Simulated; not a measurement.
# Yb4Os8Si8, PBE: a self-consistent calculation at fixed positions

Program: an electronic-structure code (development build), plane waves with its own PAW datasets. The cell is disordered. It was generated, and needn't be a real material.

## Input

Lengths are in Å, energies in eV and positions fractional. Keys for the starting density, mixing and convergence are left out.

```yaml
crystal:
  lattice:
    - [7.391453, -1.66534, 0.350268]
    - [0.266296, 6.822695, -0.721946]
    - [-0.318947, -0.031257, 6.969314]
  atoms:
    - { symbol: Yb, position: [0.410197, 0.911555, 0.752638] }
    - { symbol: Yb, position: [0.637247, 0.38789, 0.104986] }
    - { symbol: Yb, position: [0.051224, 0.012179, 0.609332] }
    - { symbol: Yb, position: [0.373433, 0.164626, 0.37678] }
    - { symbol: Os, position: [0.831627, 0.753198, 0.286021] }
    - { symbol: Os, position: [0.073466, 0.395347, 0.843175] }
    - { symbol: Os, position: [0.233678, 0.518101, 0.526212] }
    - { symbol: Os, position: [0.995831, 0.753149, 0.914577] }
    - { symbol: Os, position: [0.975445, 0.340099, 0.278326] }
    - { symbol: Os, position: [0.535811, 0.877298, 0.138707] }
    - { symbol: Os, position: [0.727083, 0.083452, 0.43404] }
    - { symbol: Os, position: [0.766104, 0.138493, 0.810498] }
    - { symbol: Si, position: [0.657466, 0.688326, 0.874297] }
    - { symbol: Si, position: [0.869185, 0.020544, 0.091086] }
    - { symbol: Si, position: [0.387306, 0.372067, 0.827485] }
    - { symbol: Si, position: [0.82119, 0.673247, 0.611184] }
    - { symbol: Si, position: [0.648379, 0.399055, 0.679428] }
    - { symbol: Si, position: [0.170453, 0.077972, 0.046136] }
    - { symbol: Si, position: [0.547644, 0.672141, 0.47922] }
    - { symbol: Si, position: [0.274266, 0.406624, 0.131841] }
kpoints:
  mp_grid: { grid: [3, 3, 3], shift: [0.5, 0.0, 0.5] }
magnetization:
  spin_polarized: false
scf:
  occupations: { method: gaussian, width: 0.0496 }
  lower_state_search: "off"
hamiltonian:
  pseudopotentials: { kind: paw }
  xc: pbe
basis:
  ecutwfc: 420
```

## Result

- Free energy: -151333.2882 eV per cell, -7566.6644 eV per atom (its zero depends on the PAW datasets)
- Energy extrapolated to zero smearing: -151333.2783 eV per cell
- Valence electrons: 256
- k-points at the start of the run: 14
- Spin: not polarised

Electrons near each atom are the smooth valence density's integral over a sphere (radii in Å: Yb 1.40, Os 1.40, Si 1.40). The spheres may overlap, only waves up to 11 Å⁻¹ are summed, and the values aren't ionic charges.

| Atom | Electrons |
|---|---|
| Yb 1 | 22.25 |
| Yb 2 | 22.33 |
| Yb 3 | 22.33 |
| Yb 4 | 22.33 |
| Os 5 | 15.02 |
| Os 6 | 14.87 |
| Os 7 | 14.73 |
| Os 8 | 14.96 |
| Os 9 | 14.79 |
| Os 10 | 14.82 |
| Os 11 | 14.92 |
| Os 12 | 15.07 |
| Si 13 | 4.00 |
| Si 14 | 4.31 |
| Si 15 | 3.82 |
| Si 16 | 4.18 |
| Si 17 | 4.06 |
| Si 18 | 3.71 |
| Si 19 | 3.63 |
| Si 20 | 3.85 |

Long-wave Fourier components of the smooth valence density, as its integral over the cell times exp(-iG·r), in electrons:

| h k l | d, Å | Re | Im |
|---|---|---|---|
| 1 0 0 | 7.452 | 3.26 | 11.9 |
| 0 0 1 | 6.932 | -8.54 | 1.79 |
| 0 1 0 | 6.704 | 28.6 | -21.1 |
| 1 -1 0 | 5.521 | -10.4 | 0.31 |
| 1 0 -1 | 5.123 | -31.1 | 5.99 |
| 0 1 -1 | 5.116 | -7.11 | -8.72 |
| 1 0 1 | 5.030 | 18.2 | 42.9 |
| 1 1 0 | 4.578 | -13.5 | 4.05 |
| 0 1 1 | 4.569 | -39.6 | 30.3 |
| 1 -1 1 | 4.496 | -31.1 | -27.5 |
| 1 -1 -1 | 4.161 | -0.99 | 4.80 |
| 1 1 -1 | 3.986 | -2.81 | -34.4 |
| 2 0 0 | 3.726 | 16.3 | 2.10 |
| 1 1 1 | 3.674 | 11.9 | 11.3 |

This state isn't known to be the ground state.
